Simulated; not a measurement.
# Ni4Se6, PBE: a self-consistent calculation at fixed positions

Program: an electronic-structure code (development build), plane waves with its own PAW datasets. The cell is a known structure type with other elements put in, then strained and with its atoms displaced. It was generated, and needn't be a real material.

## Input

Lengths are in Å, energies in eV and positions fractional. Keys for the starting density, mixing and convergence are left out.

```yaml
crystal:
  lattice:
    - [5.647995, 0.081983, 0.031248]
    - [2.723047, -7.184291, 0.112078]
    - [1.396856, 0.079875, -4.592935]
  atoms:
    - { symbol: Ni, position: [0.121404, 0.771765, 0.994739] }
    - { symbol: Ni, position: [0.906091, 0.225461, 0.995509] }
    - { symbol: Ni, position: [0.467795, 0.505402, 0.521287] }
    - { symbol: Ni, position: [0.972314, 0.508916, 0.512274] }
    - { symbol: Se, position: [0.682106, 0.021349, 0.5276] }
    - { symbol: Se, position: [0.304558, 0.982723, 0.479478] }
    - { symbol: Se, position: [0.577369, 0.216509, 0.84007] }
    - { symbol: Se, position: [0.205494, 0.240703, 0.127018] }
    - { symbol: Se, position: [0.449803, 0.753368, 0.201123] }
    - { symbol: Se, position: [0.825835, 0.748794, 0.783737] }
kpoints:
  mp_grid: { grid: [4, 3, 4], shift: [0.0, 0.0, 0.5] }
magnetization:
  spin_polarized: false
scf:
  occupations: { method: fermi_dirac }
  lower_state_search: "off"
hamiltonian:
  pseudopotentials: { kind: paw }
  xc: pbe
basis:
  ecutwfc: 420
```

## Result

- Free energy: -56163.4474 eV per cell, -5616.3447 eV per atom (its zero depends on the PAW datasets)
- Energy extrapolated to zero smearing: -56163.3129 eV per cell
- Valence electrons: 168
- k-points at the start of the run: 24
- Spin: not polarised

Electrons near each atom are the smooth valence density's integral over a sphere (radii in Å: Ni 1.38, Se 1.40). The spheres may overlap, only waves up to 11 Å⁻¹ are summed, and the values aren't ionic charges.

| Atom | Electrons |
|---|---|
| Ni 1 | 17.56 |
| Ni 2 | 17.97 |
| Ni 3 | 17.27 |
| Ni 4 | 17.52 |
| Se 5 | 15.63 |
| Se 6 | 15.46 |
| Se 7 | 15.94 |
| Se 8 | 15.75 |
| Se 9 | 15.52 |
| Se 10 | 15.45 |

Long-wave Fourier components of the smooth valence density, as its integral over the cell times exp(-iG·r), in electrons:

| h k l | d, Å | Re | Im |
|---|---|---|---|
| 0 1 0 | 7.221 | 4.21 | 1.59 |
| 1 0 0 | 5.101 | 0.08 | -1.94 |
| 1 1 0 | 5.035 | -0.94 | 0.41 |
| 0 0 1 | 4.599 | -2.81 | 6.91 |
| 1 0 1 | 4.016 | -4.50 | -0.55 |
| 1 1 1 | 3.935 | -12.7 | -2.91 |
| 0 1 -1 | 3.927 | 10.7 | -8.69 |
| 0 1 1 | 3.834 | 13.2 | -11.0 |
| 1 -1 0 | 3.633 | -15.8 | 0.04 |
| 0 2 0 | 3.611 | -22.5 | -9.79 |
| 1 2 0 | 3.562 | -6.38 | 2.76 |
| 1 -1 1 | 3.199 | 22.6 | 0.44 |
| 1 2 1 | 3.078 | 9.44 | 3.82 |
| 1 1 -1 | 3.031 | 48.5 | 0.47 |

This state isn't known to be the ground state.
